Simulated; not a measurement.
# H2O4In2Mn4Ir4, a composed functional: a self-consistent calculation at fixed positions

Program: an electronic-structure code (development build), plane waves with its own PAW datasets. The cell is a stack of two films. It was generated, and needn't be a real material.

## Input

Lengths are in Å, energies in eV and positions fractional. Keys for the starting density, mixing and convergence are left out.

```yaml
crystal:
  lattice:
    - [3.456651, 0.079297, 0.065414]
    - [0.122871, 5.308143, 0.048063]
    - [0.195443, 0.092676, 10.044779]
  atoms:
    - { symbol: H, position: [0.178932, 0.65256, 0.038888] }
    - { symbol: H, position: [0.668483, 0.14945, 0.275091] }
    - { symbol: O, position: [0.190084, 0.767352, 0.372083] }
    - { symbol: O, position: [0.685541, 0.262809, 0.352319] }
    - { symbol: O, position: [0.189095, 0.497878, 0.144433] }
    - { symbol: O, position: [0.682711, 0.991881, 0.166419] }
    - { symbol: In, position: [0.185627, 0.13473, 0.06287] }
    - { symbol: In, position: [0.673927, 0.629112, 0.252962] }
    - { symbol: Mn, position: [0.41756, 0.372055, 0.643761] }
    - { symbol: Mn, position: [0.406677, 0.883273, 0.927323] }
    - { symbol: Mn, position: [0.400555, 0.878391, 0.646061] }
    - { symbol: Mn, position: [0.402907, 0.370604, 0.923675] }
    - { symbol: Ir, position: [0.910891, 0.625942, 0.501891] }
    - { symbol: Ir, position: [0.909419, 0.124045, 0.783891] }
    - { symbol: Ir, position: [0.913527, 0.119218, 0.502877] }
    - { symbol: Ir, position: [0.914948, 0.629466, 0.78681] }
kpoints:
  mp_grid: { grid: [5, 4, 2], shift: [0.0, 0.5, 0.0] }
magnetization:
  spin_polarized: false
scf:
  occupations: { method: fermi_dirac }
  lower_state_search: "off"
hamiltonian:
  pseudopotentials: { kind: paw }
  xc: { exchange: r2scan, correlation: pbesol }
basis:
  ecutwfc: 500
```

## Result

- Free energy: -77017.2254 eV per cell, -4813.5766 eV per atom (its zero depends on the PAW datasets)
- Energy extrapolated to zero smearing: -77016.9818 eV per cell
- Valence electrons: 180
- k-points at the start of the run: 20
- Spin: not polarised

Electrons near each atom are the smooth valence density's integral over a sphere (radii in Å: H 0.66, O 0.95, In 1.40, Mn 1.40, Ir 1.40). The spheres may overlap, only waves up to 11 Å⁻¹ are summed, and the values aren't ionic charges.

| Atom | Electrons |
|---|---|
| H 1 | 0.66 |
| H 2 | 1.07 |
| O 3 | 5.87 |
| O 4 | 6.00 |
| O 5 | 5.78 |
| O 6 | 5.80 |
| In 7 | 12.60 |
| In 8 | 11.69 |
| Mn 9 | 14.91 |
| Mn 10 | 15.29 |
| Mn 11 | 14.97 |
| Mn 12 | 15.30 |
| Ir 13 | 16.63 |
| Ir 14 | 16.29 |
| Ir 15 | 16.31 |
| Ir 16 | 16.20 |

Long-wave Fourier components of the smooth valence density, as its integral over the cell times exp(-iG·r), in electrons:

| h k l | d, Å | Re | Im |
|---|---|---|---|
| 0 0 1 | 10.038 | -6.27 | 31.2 |
| 0 1 0 | 5.303 | 1.85 | -0.42 |
| 0 0 2 | 5.019 | 2.88 | 0.46 |
| 0 1 1 | 4.722 | 9.40 | -2.72 |
| 0 1 -1 | 4.657 | 1.05 | -11.5 |
| 0 1 2 | 3.677 | 4.07 | -12.6 |
| 0 1 -2 | 3.615 | 13.0 | -5.16 |
| 1 0 0 | 3.452 | -0.30 | -1.94 |
| 0 0 3 | 3.346 | -8.17 | 8.86 |
| 1 0 1 | 3.303 | -6.75 | -21.8 |
| 1 0 -1 | 3.227 | -24.5 | -18.9 |
| 1 1 0 | 2.955 | -0.68 | -1.10 |
| 1 0 2 | 2.896 | -8.30 | -10.5 |
| 1 1 1 | 2.868 | -12.4 | -2.31 |

This state isn't known to be the ground state.
